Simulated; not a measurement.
# Ta2Ga6, a composed functional: a self-consistent calculation at fixed positions

Program: an electronic-structure code (development build), plane waves with its own PAW datasets. The cell is a slab in vacuum. It was generated, and needn't be a real material.

## Input

Lengths are in Å, energies in eV and positions fractional. Keys for the starting density, mixing and convergence are left out.

```yaml
crystal:
  lattice:
    - [3.65528, 0.0, 0.0]
    - [1.850459, -4.677329, 0.0]
    - [0.0, 0.0, 22.90268184]
  atoms:
    - { symbol: Ta, position: [0.126775, 0.744247, 0.48314106] }
    - { symbol: Ta, position: [0.305806, 0.447255, 0.62886443] }
    - { symbol: Ga, position: [0.594078, 0.861056, 0.41236704] }
    - { symbol: Ga, position: [0.724017, 0.599219, 0.55510988] }
    - { symbol: Ga, position: [0.27751, 0.453533, 0.37113558] }
    - { symbol: Ga, position: [0.46191, 0.160483, 0.52140735] }
    - { symbol: Ga, position: [0.861099, 0.317034, 0.44499445] }
    - { symbol: Ga, position: [0.013405, 0.033651, 0.59909849] }
kpoints:
  mp_grid: { grid: [5, 4, 1], shift: [0.5, 0.0, 0.0] }
magnetization:
  spin_polarized: false
scf:
  occupations: { method: fermi_dirac, width: 0.0665 }
  lower_state_search: "off"
hamiltonian:
  pseudopotentials: { kind: paw }
  xc: { exchange: { rpw86: 0.83, b88: 0.17 }, correlation: lyp }
efield:
  axis: 3
  dipole_correction: true
  amplitude: 0.268
basis:
  ecutwfc: 420
```

## Result

- Free energy: -42827.4854 eV per cell, -5353.4357 eV per atom (its zero depends on the PAW datasets)
- Energy extrapolated to zero smearing: -42827.4340 eV per cell
- Valence electrons: 104
- k-points at the start of the run: 11
- Spin: not polarised

Electrons near each atom are the smooth valence density's integral over a sphere (radii in Å: Ta 1.40, Ga 1.40). The spheres may overlap, only waves up to 11 Å⁻¹ are summed, and the values aren't ionic charges.

| Atom | Electrons |
|---|---|
| Ta 1 | 11.46 |
| Ta 2 | 11.06 |
| Ga 3 | 12.26 |
| Ga 4 | 12.54 |
| Ga 5 | 11.96 |
| Ga 6 | 12.44 |
| Ga 7 | 12.38 |
| Ga 8 | 12.24 |

Long-wave Fourier components of the smooth valence density, as its integral over the cell times exp(-iG·r), in electrons:

| h k l | d, Å | Re | Im |
|---|---|---|---|
| 0 0 1 | 22.903 | -89.0 | 1.04 |
| 0 0 2 | 11.451 | 52.1 | -1.18 |
| 0 0 3 | 7.634 | -12.1 | 0.40 |
| 0 0 4 | 5.726 | -14.1 | 0.48 |
| 0 1 0 | 4.677 | -9.51 | -3.41 |
| 0 1 1 | 4.583 | 8.05 | 5.14 |
| 0 1 -1 | 4.583 | 3.51 | -0.97 |
| 0 0 5 | 4.580 | 20.4 | -0.69 |
| 0 1 2 | 4.330 | -1.01 | -3.49 |
| 0 1 -2 | 4.330 | 5.72 | 5.07 |
| 0 1 3 | 3.988 | -5.64 | 0.05 |
| 0 1 -3 | 3.988 | -11.0 | -5.57 |
| 0 0 6 | 3.817 | -12.1 | 0.06 |
| 0 1 4 | 3.622 | 6.95 | 2.76 |

This state isn't known to be the ground state.
